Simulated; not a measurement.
# CoMn, PBE with spin-orbit coupling: a self-consistent calculation at fixed positions

Program: an electronic-structure code (development build), plane waves with its own PAW datasets. The cell is a known structure type with other elements put in, at an estimated volume, with no exact symmetry. It was generated, and needn't be a real material.

## Input

Lengths are in Å, energies in eV and positions fractional. Keys for the starting density, mixing and convergence are left out.

```yaml
crystal:
  lattice:
    - [2.59118221, 0.02421165, 0.1266451]
    - [-1.33918867, 2.24091187, -0.04230298]
    - [-0.16742613, -0.01700377, 4.24477725]
  atoms:
    - { symbol: Co, position: [0.355842226, 0.662254003, 0.246956951], spin: 2.65, spin_axis: [-0.33044, 0.29081, 0.89791] }
    - { symbol: Mn, position: [0.656569571, 0.320911518, 0.760621939], spin: 3.98, spin_axis: [0.76726, 0.28214, -0.57595] }
kpoints:
  mp_grid: { grid: [8, 8, 4], shift: [0.5, 0.0, 0.0] }
magnetization:
  noncollinear: true
  spin_orbit: true
scf:
  occupations: { method: fermi_dirac, width: 0.0436 }
hamiltonian:
  pseudopotentials: { kind: paw_fr }
  xc: pbe
basis:
  ecutwfc: 420
```

## Result

The moments were held by a constraint that the input above leaves out: spin_locking {"lock_directions": true}.

- Free energy: -9024.8909 eV per cell, -4512.4454 eV per atom (its zero depends on the PAW datasets)
- Energy extrapolated to zero smearing: -9024.8806 eV per cell
- Valence electrons: 32
- k-points at the start of the run: 256
- Spin: spinor wavefunctions
- Total spin moment of the cell: about (0.4, 0.6, 0.5) μB

Electrons near each atom are the smooth valence density's integral over a sphere (radii in Å: Co 1.39, Mn 1.40). The spheres may overlap, only waves up to 11 Å⁻¹ are summed, and the values aren't ionic charges. The spin moments are the program's own, under a smooth weight round each atom that overlaps its neighbours', so an atom can show some of a neighbour's spin and they needn't add up to the total.

| Atom | Electrons | Spin moment (x, y, z), μB |
|---|---|---|
| Co 1 | 16.75 | -0.40, 0.36, 1.09 |
| Mn 2 | 14.72 | 0.76, 0.28, -0.58 |

Long-wave Fourier components of the smooth valence density, as its integral over the cell times exp(-iG·r), in electrons:

| h k l | d, Å | Re | Im |
|---|---|---|---|
| 0 0 1 | 4.248 | 1.10 | -2.16 |
| 1 -1 0 | 2.258 | -7.90 | 2.68 |
| 0 1 0 | 2.253 | -9.06 | 1.41 |
| 1 0 0 | 2.239 | -11.0 | -1.32 |
| 0 0 2 | 2.124 | -17.8 | 0.67 |
| 1 -1 1 | 1.998 | 14.9 | -0.74 |
| 0 1 1 | 1.996 | 14.4 | 1.50 |
| 1 0 1 | 1.990 | -14.0 | 2.03 |
| 1 -1 -1 | 1.989 | -15.5 | 0.23 |
| 0 1 -1 | 1.986 | -15.0 | -2.07 |
| 1 0 -1 | 1.972 | 13.1 | -1.49 |
| 1 -1 2 | 1.551 | 6.23 | -2.53 |
| 0 1 2 | 1.550 | 7.09 | -1.55 |
| 1 0 2 | 1.550 | 6.70 | 1.06 |
